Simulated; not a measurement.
# Ti2O6Y2, PBE +U: a self-consistent calculation at fixed positions

Program: an electronic-structure code (development build), plane waves with its own PAW datasets. The cell is a known structure type with other elements put in, at an estimated volume. It was generated, and needn't be a real material.

## Input

Lengths are in Å, energies in eV and positions fractional. Keys for the starting density, mixing and convergence are left out.

```yaml
crystal:
  lattice:
    - [4.15199764, 0.0, 0.0]
    - [0.0, 4.15199764, 0.0]
    - [0.0, 0.0, 8.30399528]
  symmetry: { detect: false, time_reversal: true }
  atoms:
    - { symbol: Ti, position: [0.0, 0.0, 0.0], spin: 1.0 }
    - { symbol: Ti, position: [0.0, 0.0, 0.5], spin: -1.0 }
    - { symbol: O, position: [0.5, 0.0, 0.0] }
    - { symbol: O, position: [0.5, 0.0, 0.5] }
    - { symbol: O, position: [0.0, 0.5, 0.0] }
    - { symbol: O, position: [0.0, 0.5, 0.5] }
    - { symbol: O, position: [0.0, 0.0, 0.25] }
    - { symbol: O, position: [0.0, 0.0, 0.75] }
    - { symbol: "Y", position: [0.5, 0.5, 0.25] }
    - { symbol: "Y", position: [0.5, 0.5, 0.75] }
kpoints:
  mp_grid: { grid: [4, 4, 2], shift: [0.0, 0.0, 0.0] }
magnetization:
  spin_polarized: true
scf:
  occupations: { method: gaussian, width: 0.0548 }
hamiltonian:
  pseudopotentials: { kind: paw }
  xc: pbe
  hubbard:
    projectors: all-electron-ortho-atomic
    sites: [{ species: Ti, l: d, u_eff: 5.65 }]
basis:
  ecutwfc: 420
```

## Result

- Free energy: -16105.9214 eV per cell, -1610.5921 eV per atom (its zero depends on the PAW datasets)
- Energy extrapolated to zero smearing: -16105.9214 eV per cell
- Valence electrons: 82
- k-points at the start of the run: 20
- Spin: collinear
- Total spin moment of the cell: about 0.0 μB

Electrons near each atom are the smooth valence density's integral over a sphere (radii in Å: Ti 1.40, O 0.95, Y 1.40). The spheres may overlap, only waves up to 11 Å⁻¹ are summed, and the values aren't ionic charges. The spin moments are the program's own, from other spheres that don't overlap.

| Atom | Electrons | Spin moment, μB |
|---|---|---|
| Ti 1 | 11.23 | 0.73 |
| Ti 2 | 11.23 | -0.73 |
| O 3 | 5.65 | -0.01 |
| O 4 | 5.65 | 0.01 |
| O 5 | 5.65 | -0.01 |
| O 6 | 5.65 | 0.01 |
| O 7 | 5.64 | 0.00 |
| O 8 | 5.64 | 0.00 |
| Y 9 | 8.43 | 0.00 |
| Y 10 | 8.43 | 0.00 |

Long-wave Fourier components of the smooth valence density, as the integral over the cell of the density times exp(-iG·r), in electrons:

| h k l | d, Å | Re | Im |
|---|---|---|---|
| 0 0 2 | 4.152 | 14.4 | 0.00 |
| 0 1 0 | 4.152 | 14.5 | 0.00 |
| 1 0 0 | 4.152 | 14.5 | 0.00 |
| 0 1 2 | 2.936 | 15.1 | 0.00 |
| 0 1 -2 | 2.936 | 15.1 | 0.00 |
| 1 0 2 | 2.936 | 15.1 | 0.00 |
| 1 0 -2 | 2.936 | 15.1 | 0.00 |
| 1 1 0 | 2.936 | 15.2 | 0.00 |
| 1 -1 0 | 2.936 | 15.2 | 0.00 |
| 1 1 1 | 2.768 | -0.18 | 0.00 |
| 1 1 -1 | 2.768 | -0.18 | 0.00 |
| 1 -1 1 | 2.768 | 0.18 | 0.00 |
| 1 -1 -1 | 2.768 | 0.18 | 0.00 |
| 1 1 2 | 2.397 | -18.5 | 0.00 |

This state isn't known to be the ground state.
